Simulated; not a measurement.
# Ga2Na2P4K4, r2SCAN: a self-consistent calculation at fixed positions

Program: an electronic-structure code (development build), plane waves with its own PAW datasets. The cell is a slab in vacuum. It was generated, and needn't be a real material.

## Input

Lengths are in Å, energies in eV and positions fractional. Keys for the starting density, mixing and convergence are left out.

```yaml
crystal:
  lattice:
    - [8.552914, 0.0, 0.0]
    - [2.065215, 6.331849, 0.0]
    - [0.0, 0.0, 21.60377665]
  atoms:
    - { symbol: Ga, position: [0.917233, 0.560131, 0.44160046] }
    - { symbol: Ga, position: [0.738553, 0.660459, 0.56580971] }
    - { symbol: Na, position: [0.737007, 0.166239, 0.56656609] }
    - { symbol: Na, position: [0.920972, 0.064492, 0.43469768] }
    - { symbol: P, position: [0.974514, 0.736023, 0.52532691] }
    - { symbol: P, position: [0.680022, 0.465783, 0.47620592] }
    - { symbol: P, position: [0.504072, 0.988535, 0.60655027] }
    - { symbol: P, position: [0.145203, 0.238503, 0.39344973] }
    - { symbol: K, position: [0.374091, 0.585598, 0.58627093] }
    - { symbol: K, position: [0.285277, 0.622288, 0.41523431] }
    - { symbol: K, position: [0.119808, 0.196817, 0.54567775] }
    - { symbol: K, position: [0.547429, 0.981217, 0.44912415] }
kpoints:
  mp_grid: { grid: [3, 3, 1], shift: [0.5, 0.0, 0.0] }
magnetization:
  spin_polarized: false
scf:
  occupations: { method: methfessel_paxton, width: 0.2592 }
  lower_state_search: "off"
hamiltonian:
  pseudopotentials: { kind: paw }
  xc: r2scan
efield:
  axis: 3
  dipole_correction: true
basis:
  ecutwfc: 500
```

## Result

- Free energy: -19766.6160 eV per cell, -1647.2180 eV per atom (its zero depends on the PAW datasets)
- Energy extrapolated to zero smearing: -19766.6287 eV per cell
- Valence electrons: 100
- k-points at the start of the run: 5
- Spin: not polarised

Electrons near each atom are the smooth valence density's integral over a sphere (radii in Å: Ga 1.40, Na 1.40, P 1.39, K 1.40). The spheres may overlap, only waves up to 11 Å⁻¹ are summed, and the values aren't ionic charges.

| Atom | Electrons |
|---|---|
| Ga 1 | 12.06 |
| Ga 2 | 11.96 |
| Na 3 | 8.33 |
| Na 4 | 8.34 |
| P 5 | 4.51 |
| P 6 | 4.45 |
| P 7 | 4.19 |
| P 8 | 4.20 |
| K 9 | 7.82 |
| K 10 | 7.82 |
| K 11 | 7.84 |
| K 12 | 7.83 |

Long-wave Fourier components of the smooth valence density, as its integral over the cell times exp(-iG·r), in electrons:

| h k l | d, Å | Re | Im |
|---|---|---|---|
| 0 0 1 | 21.604 | -89.6 | 0.46 |
| 0 0 2 | 10.802 | 62.5 | -0.63 |
| 1 0 0 | 8.131 | 7.93 | 15.2 |
| 1 0 1 | 7.610 | -13.4 | -24.5 |
| 1 0 -1 | 7.610 | -3.08 | -6.27 |
| 0 0 3 | 7.201 | -27.9 | 0.34 |
| 1 0 2 | 6.496 | 16.9 | 29.5 |
| 1 0 -2 | 6.496 | 0.70 | 0.95 |
| 0 1 0 | 6.332 | -7.34 | 6.07 |
| 0 1 1 | 6.076 | 5.05 | -4.59 |
| 0 1 -1 | 6.076 | 8.49 | -6.60 |
| 1 1 0 | 5.974 | -9.11 | -5.07 |
| 1 1 1 | 5.758 | 9.62 | 5.33 |
| 1 1 -1 | 5.758 | 7.13 | 4.09 |

This state isn't known to be the ground state.
